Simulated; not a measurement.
# Nd3In, a composed functional: a self-consistent calculation at fixed positions

Program: an electronic-structure code (development build), plane waves with its own PAW datasets. The cell is a crystal's, with a point defect. It was generated, and needn't be a real material.

## Input

Lengths are in Å, energies in eV and positions fractional. Keys for the starting density, mixing and convergence are left out.

```yaml
crystal:
  lattice:
    - [4.844485, 0.023803, 0.018807]
    - [0.023803, 4.787262, -0.075899]
    - [0.018807, -0.075899, 4.846217]
  atoms:
    - { symbol: Nd, position: [0.996799, 0.00113, 0.984504] }
    - { symbol: Nd, position: [0.993892, 0.498803, 0.485246] }
    - { symbol: In, position: [0.500486, 0.996812, 0.503136] }
    - { symbol: Nd, position: [0.500493, 0.500322, 0.002601] }
kpoints:
  mp_grid: { grid: [4, 4, 4], shift: [0.0, 0.5, 0.5] }
magnetization:
  spin_polarized: false
scf:
  occupations: { method: methfessel_paxton, width: 0.1322 }
hamiltonian:
  pseudopotentials: { kind: paw }
  xc: { exchange: r2scan, correlation: pbesol }
basis:
  ecutwfc: 500
```

## Result

- Free energy: -27680.5355 eV per cell, -6920.1339 eV per atom (its zero depends on the PAW datasets)
- Energy extrapolated to zero smearing: -27680.5400 eV per cell
- Valence electrons: 55
- k-points at the start of the run: 32
- Spin: not polarised

Electrons near each atom are the smooth valence density's integral over a sphere (radii in Å: Nd 1.40, In 1.40). The spheres may overlap, only waves up to 11 Å⁻¹ are summed, and the values aren't ionic charges.

| Atom | Electrons |
|---|---|
| Nd 1 | 11.64 |
| Nd 2 | 11.63 |
| In 3 | 11.58 |
| Nd 4 | 11.63 |

Long-wave Fourier components of the smooth valence density, as its integral over the cell times exp(-iG·r), in electrons:

| h k l | d, Å | Re | Im |
|---|---|---|---|
| 0 0 1 | 4.844 | -0.27 | 0.09 |
| 1 0 0 | 4.844 | -0.28 | 0.66 |
| 0 1 0 | 4.785 | 0.28 | 0.08 |
| 0 1 -1 | 3.459 | -1.01 | -1.90 |
| 1 0 1 | 3.439 | 0.97 | -0.15 |
| 1 1 0 | 3.422 | -0.96 | -0.43 |
| 1 0 -1 | 3.412 | 0.96 | -0.13 |
| 1 -1 0 | 3.387 | -0.98 | 0.16 |
| 0 1 1 | 3.352 | -1.06 | 1.53 |
| 1 1 -1 | 2.817 | 25.0 | -0.45 |
| 1 -1 1 | 2.813 | 24.9 | 1.07 |
| 1 1 1 | 2.773 | 24.4 | 1.30 |
| 1 -1 -1 | 2.740 | 24.1 | -0.69 |
| 0 0 2 | 2.422 | 20.1 | 1.39 |

This state isn't known to be the ground state.
